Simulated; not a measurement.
# FeNi3, PBE: a self-consistent calculation at fixed positions

Program: an electronic-structure code (development build), plane waves with its own PAW datasets. The cell is a known structure type with other elements put in, at an estimated volume, with no exact symmetry. It was generated, and needn't be a real material.

## Input

Lengths are in Å, energies in eV and positions fractional. Keys for the starting density, mixing and convergence are left out.

```yaml
crystal:
  lattice:
    - [3.498609, -0.00902, 0.005732]
    - [-0.00902, 3.302651, 0.020773]
    - [0.005732, 0.020773, 3.5926]
  atoms:
    - { symbol: Fe, position: [0.984356, 0.891738, 0.971984], spin: 3.16, spin_axis: [0.0, 0.0, 1.0] }
    - { symbol: Ni, position: [0.950642, 0.473124, 0.474807], spin: 1.58, spin_axis: [1.0, 0.0, 0.0] }
    - { symbol: Ni, position: [0.49952, 0.972837, 0.556347], spin: 1.58, spin_axis: [0.0, 0.0, -1.0] }
    - { symbol: Ni, position: [0.46462, 0.481284, 0.018537], spin: 1.58, spin_axis: [-1.0, 0.0, 0.0] }
kpoints:
  mp_grid: { grid: [5, 5, 5], shift: [0.5, 0.0, 0.5] }
magnetization:
  noncollinear: true
  spin_orbit: false
scf:
  occupations: { method: fermi_dirac }
hamiltonian:
  pseudopotentials: { kind: paw }
  xc: pbe
basis:
  ecutwfc: 420
```

## Result

The moments were held by a constraint that the input above leaves out: spin_locking {"lock_directions": true}.

- Free energy: -21998.5617 eV per cell, -5499.6404 eV per atom (its zero depends on the PAW datasets)
- Energy extrapolated to zero smearing: -21998.4413 eV per cell
- Valence electrons: 70
- k-points at the start of the run: 63
- Spin: spinor wavefunctions
- Total spin moment of the cell: about (0.0, 0.0, 2.7) μB

Electrons near each atom are the smooth valence density's integral over a sphere (radii in Å: Fe 1.40, Ni 1.38). The spheres may overlap, only waves up to 11 Å⁻¹ are summed, and the values aren't ionic charges. The spin moments are the program's own, under a smooth weight round each atom that overlaps its neighbours', so an atom can show some of a neighbour's spin and they needn't add up to the total.

| Atom | Electrons | Spin moment (x, y, z), μB |
|---|---|---|
| Fe 1 | 16.31 | 0.00, 0.00, 2.51 |
| Ni 2 | 18.25 | 0.00, 0.00, 0.06 |
| Ni 3 | 18.23 | 0.00, 0.00, 0.05 |
| Ni 4 | 18.31 | 0.00, 0.00, 0.07 |

Long-wave Fourier components of the smooth valence density, as its integral over the cell times exp(-iG·r), in electrons:

| h k l | d, Å | Re | Im |
|---|---|---|---|
| 0 0 1 | 3.592 | -1.40 | 3.28 |
| 1 0 0 | 3.499 | -2.60 | 2.41 |
| 0 1 0 | 3.302 | -4.80 | 5.95 |
| 1 0 1 | 2.510 | -1.92 | -8.39 |
| 1 0 -1 | 2.502 | -2.15 | -2.44 |
| 0 1 1 | 2.446 | -6.06 | 13.7 |
| 0 1 -1 | 2.417 | -1.45 | -3.93 |
| 1 -1 0 | 2.408 | -3.58 | -3.85 |
| 1 1 0 | 2.395 | -4.16 | 3.30 |
| 1 -1 -1 | 2.006 | 37.0 | -1.70 |
| 1 1 1 | 2.003 | 33.7 | 13.5 |
| 1 -1 1 | 1.994 | 37.0 | -5.53 |
| 1 1 -1 | 1.983 | 34.9 | 17.7 |
| 0 0 2 | 1.796 | 32.4 | -2.83 |
